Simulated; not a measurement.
# Zr2Rb4Cl12, revPBE: a self-consistent calculation at fixed positions

Program: an electronic-structure code (development build), plane waves with its own PAW datasets. The cell is strained, with displaced atoms. It was generated, and needn't be a real material.

## Input

Lengths are in Å, energies in eV and positions fractional. Keys for the starting density, mixing and convergence are left out.

```yaml
crystal:
  lattice:
    - [-5.178081, 0.041666, 5.209547]
    - [5.243313, 0.018418, 5.274779]
    - [-0.023248, 10.550734, 0.060084]
  atoms:
    - { symbol: Zr, position: [0.978722, 0.028015, 0.980566] }
    - { symbol: Zr, position: [0.507633, 0.481383, 0.4847] }
    - { symbol: Rb, position: [0.013102, 0.493304, 0.261272] }
    - { symbol: Rb, position: [0.523016, 0.026177, 0.741065] }
    - { symbol: Rb, position: [0.988852, 0.484242, 0.75333] }
    - { symbol: Rb, position: [0.46933, 0.026922, 0.236841] }
    - { symbol: Cl, position: [0.279016, 0.718266, 0.475671] }
    - { symbol: Cl, position: [0.705601, 0.259176, 0.019646] }
    - { symbol: Cl, position: [0.997029, 0.00431, 0.240174] }
    - { symbol: Cl, position: [0.532237, 0.492481, 0.762892] }
    - { symbol: Cl, position: [0.252146, 0.746405, 0.996063] }
    - { symbol: Cl, position: [0.765065, 0.234923, 0.490465] }
    - { symbol: Cl, position: [0.005715, 0.993699, 0.747401] }
    - { symbol: Cl, position: [0.546524, 0.483937, 0.237584] }
    - { symbol: Cl, position: [0.215641, 0.203774, 0.999174] }
    - { symbol: Cl, position: [0.762547, 0.707653, 0.492475] }
    - { symbol: Cl, position: [0.301714, 0.275825, 0.485973] }
    - { symbol: Cl, position: [0.790289, 0.769078, 0.998188] }
kpoints:
  mp_grid: { grid: [3, 3, 2], shift: [0.0, 0.0, 0.5] }
magnetization:
  spin_polarized: false
scf:
  occupations: { method: fermi_dirac, width: 0.1118 }
  lower_state_search: "off"
hamiltonian:
  pseudopotentials: { kind: paw }
  xc: revpbe
basis:
  ecutwfc: 420
```

## Result

- Free energy: -34485.2351 eV per cell, -1915.8464 eV per atom (its zero depends on the PAW datasets)
- Energy extrapolated to zero smearing: -34485.2351 eV per cell
- Valence electrons: 144
- k-points at the start of the run: 9
- Spin: not polarised

Electrons near each atom are the smooth valence density's integral over a sphere (radii in Å: Zr 1.40, Rb 1.40, Cl 1.28). The spheres may overlap, only waves up to 11 Å⁻¹ are summed, and the values aren't ionic charges.

| Atom | Electrons |
|---|---|
| Zr 1 | 10.02 |
| Zr 2 | 10.04 |
| Rb 3 | 7.44 |
| Rb 4 | 7.44 |
| Rb 5 | 7.44 |
| Rb 6 | 7.45 |
| Cl 7 | 6.26 |
| Cl 8 | 6.20 |
| Cl 9 | 6.20 |
| Cl 10 | 6.18 |
| Cl 11 | 6.18 |
| Cl 12 | 6.22 |
| Cl 13 | 6.24 |
| Cl 14 | 6.21 |
| Cl 15 | 6.38 |
| Cl 16 | 6.24 |
| Cl 17 | 6.41 |
| Cl 18 | 6.27 |

Long-wave Fourier components of the smooth valence density, as the integral over the cell of the density times exp(-iG·r), in electrons:

| h k l | d, Å | Re | Im |
|---|---|---|---|
| 0 0 1 | 10.550 | 1.30 | -2.61 |
| 0 1 0 | 7.437 | -1.56 | -7.18 |
| 1 0 0 | 7.345 | -0.50 | 4.66 |
| 0 1 1 | 6.093 | 22.9 | 2.26 |
| 0 1 -1 | 6.065 | 24.6 | -2.26 |
| 1 0 1 | 6.060 | 18.0 | 2.14 |
| 1 0 -1 | 5.996 | 23.2 | -2.31 |
| 0 0 2 | 5.275 | 13.4 | 5.47 |
| 1 1 0 | 5.242 | 16.5 | 1.58 |
| 1 -1 0 | 5.210 | 13.6 | -6.44 |
| 1 1 1 | 4.716 | 0.93 | -2.70 |
| 1 -1 1 | 4.680 | -1.01 | 1.39 |
| 1 1 -1 | 4.673 | 2.05 | -1.75 |
| 1 -1 -1 | 4.663 | 2.92 | -0.44 |

This state isn't known to be the ground state.
